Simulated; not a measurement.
# IrO3Na, r2SCAN +U: a self-consistent calculation at fixed positions

Program: an electronic-structure code (development build), plane waves with its own PAW datasets. The cell is a known structure type with other elements put in, at an estimated volume. It was generated, and needn't be a real material.

## Input

Lengths are in Å, energies in eV and positions fractional. Keys for the starting density, mixing and convergence are left out.

```yaml
crystal:
  lattice:
    - [3.88448174, 0.0, 0.0]
    - [0.0, 3.88448174, 0.0]
    - [0.0, 0.0, 3.88448174]
  atoms:
    - { symbol: Ir, position: [0.0, 0.0, 0.0], spin: 4.0 }
    - { symbol: O, position: [0.5, 0.0, 0.0] }
    - { symbol: O, position: [0.0, 0.5, 0.0] }
    - { symbol: O, position: [0.0, 0.0, 0.5] }
    - { symbol: Na, position: [0.5, 0.5, 0.5] }
kpoints:
  mp_grid: { grid: [5, 5, 5], shift: [0.0, 0.0, 0.0] }
magnetization:
  spin_polarized: true
scf:
  occupations: { method: gaussian, width: 0.0741 }
hamiltonian:
  pseudopotentials: { kind: paw }
  xc: r2scan
  hubbard:
    projectors: all-electron-ortho-atomic
    sites: [{ species: Ir, l: d, u_eff: 3.47 }]
basis:
  ecutwfc: 500
```

## Result

- Free energy: -15137.4464 eV per cell, -3027.4893 eV per atom (its zero depends on the PAW datasets)
- Energy extrapolated to zero smearing: -15137.4449 eV per cell
- Valence electrons: 44
- k-points at the start of the run: 10
- Spin: collinear
- Total spin moment of the cell: about 2.0 μB

Electrons near each atom are the smooth valence density's integral over a sphere (radii in Å: Ir 1.40, O 0.95, Na 1.40). The spheres may overlap, only waves up to 11 Å⁻¹ are summed, and the values aren't ionic charges. The spin moments are the program's own, from other spheres that don't overlap.

| Atom | Electrons | Spin moment, μB |
|---|---|---|
| Ir 1 | 16.67 | 0.72 |
| O 2 | 5.76 | 0.31 |
| O 3 | 5.76 | 0.31 |
| O 4 | 5.76 | 0.31 |
| Na 5 | 8.21 | 0.00 |

Eigenvalues of the Hubbard occupation matrices (spin up; spin down):

- Ir 1 5d: 0.42 0.42 0.99 0.99 0.99; 0.42 0.42 0.71 0.71 0.71

Long-wave Fourier components of the smooth valence density, as the integral over the cell of the density times exp(-iG·r), in electrons:

| h k l | d, Å | Re | Im |
|---|---|---|---|
| 0 0 1 | 3.885 | 9.60 | 0.00 |
| 0 1 0 | 3.885 | 9.60 | 0.00 |
| 1 0 0 | 3.885 | 9.60 | 0.00 |
| 0 1 1 | 2.747 | 11.0 | 0.00 |
| 0 1 -1 | 2.747 | 11.0 | 0.00 |
| 1 0 1 | 2.747 | 11.0 | 0.00 |
| 1 0 -1 | 2.747 | 11.0 | 0.00 |
| 1 1 0 | 2.747 | 11.0 | 0.00 |
| 1 -1 0 | 2.747 | 11.0 | 0.00 |
| 1 1 1 | 2.243 | -9.30 | 0.00 |
| 1 1 -1 | 2.243 | -9.30 | 0.00 |
| 1 -1 1 | 2.243 | -9.30 | 0.00 |
| 1 -1 -1 | 2.243 | -9.30 | 0.00 |
| 0 0 2 | 1.942 | 19.2 | 0.00 |

This state isn't known to be the ground state.
